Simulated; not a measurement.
# Ir2As4, r2SCAN: a self-consistent calculation at fixed positions

Program: an electronic-structure code (development build), plane waves with its own PAW datasets. The cell is a known structure type with other elements put in, then strained and with its atoms displaced. It was generated, and needn't be a real material.

## Input

Lengths are in Å, energies in eV and positions fractional. Keys for the starting density, mixing and convergence are left out.

```yaml
crystal:
  lattice:
    - [5.440351, 0.001172, -0.00366]
    - [0.001339, 6.217606, 0.008699]
    - [-0.002027, 0.004218, 3.015996]
  atoms:
    - { symbol: Ir, position: [0.999099, 0.991672, 0.09931] }
    - { symbol: Ir, position: [0.501051, 0.520708, 0.509204] }
    - { symbol: As, position: [0.2068, 0.350754, 0.9365] }
    - { symbol: As, position: [0.836001, 0.611168, 0.889808] }
    - { symbol: As, position: [0.671193, 0.142449, 0.487967] }
    - { symbol: As, position: [0.357015, 0.842845, 0.479046] }
kpoints:
  mp_grid: { grid: [4, 3, 6], shift: [0.5, 0.0, 0.0] }
magnetization:
  spin_polarized: false
scf:
  occupations: { method: fermi_dirac }
  lower_state_search: "off"
hamiltonian:
  pseudopotentials: { kind: paw }
  xc: r2scan
basis:
  ecutwfc: 500
```

## Result

- Free energy: -43355.3527 eV per cell, -7225.8921 eV per atom (its zero depends on the PAW datasets)
- Energy extrapolated to zero smearing: -43355.3097 eV per cell
- Valence electrons: 94
- k-points at the start of the run: 36
- Spin: not polarised

Electrons near each atom are the smooth valence density's integral over a sphere (radii in Å: Ir 1.40, As 1.40). The spheres may overlap, only waves up to 11 Å⁻¹ are summed, and the values aren't ionic charges.

| Atom | Electrons |
|---|---|
| Ir 1 | 16.12 |
| Ir 2 | 16.73 |
| As 3 | 14.34 |
| As 4 | 14.39 |
| As 5 | 14.32 |
| As 6 | 14.60 |

Long-wave Fourier components of the smooth valence density, as the integral over the cell of the density times exp(-iG·r), in electrons:

| h k l | d, Å | Re | Im |
|---|---|---|---|
| 0 1 0 | 6.218 | -2.30 | 1.28 |
| 1 0 0 | 5.440 | -4.07 | 0.07 |
| 1 1 0 | 4.095 | 11.2 | -1.01 |
| 1 -1 0 | 4.093 | 10.9 | 1.81 |
| 0 2 0 | 3.109 | 12.7 | -2.55 |
| 0 0 1 | 3.016 | -4.87 | 2.94 |
| 2 0 0 | 2.720 | -1.66 | 4.71 |
| 0 1 1 | 2.717 | -5.66 | -17.2 |
| 0 1 -1 | 2.711 | -5.20 | 10.0 |
| 1 2 0 | 2.700 | 34.6 | 5.16 |
| 1 -2 0 | 2.699 | -27.6 | 5.32 |
| 1 0 -1 | 2.639 | 33.5 | -2.41 |
| 1 0 1 | 2.636 | 29.7 | -3.64 |
| 2 1 0 | 2.493 | -18.0 | 4.07 |

This state isn't known to be the ground state.
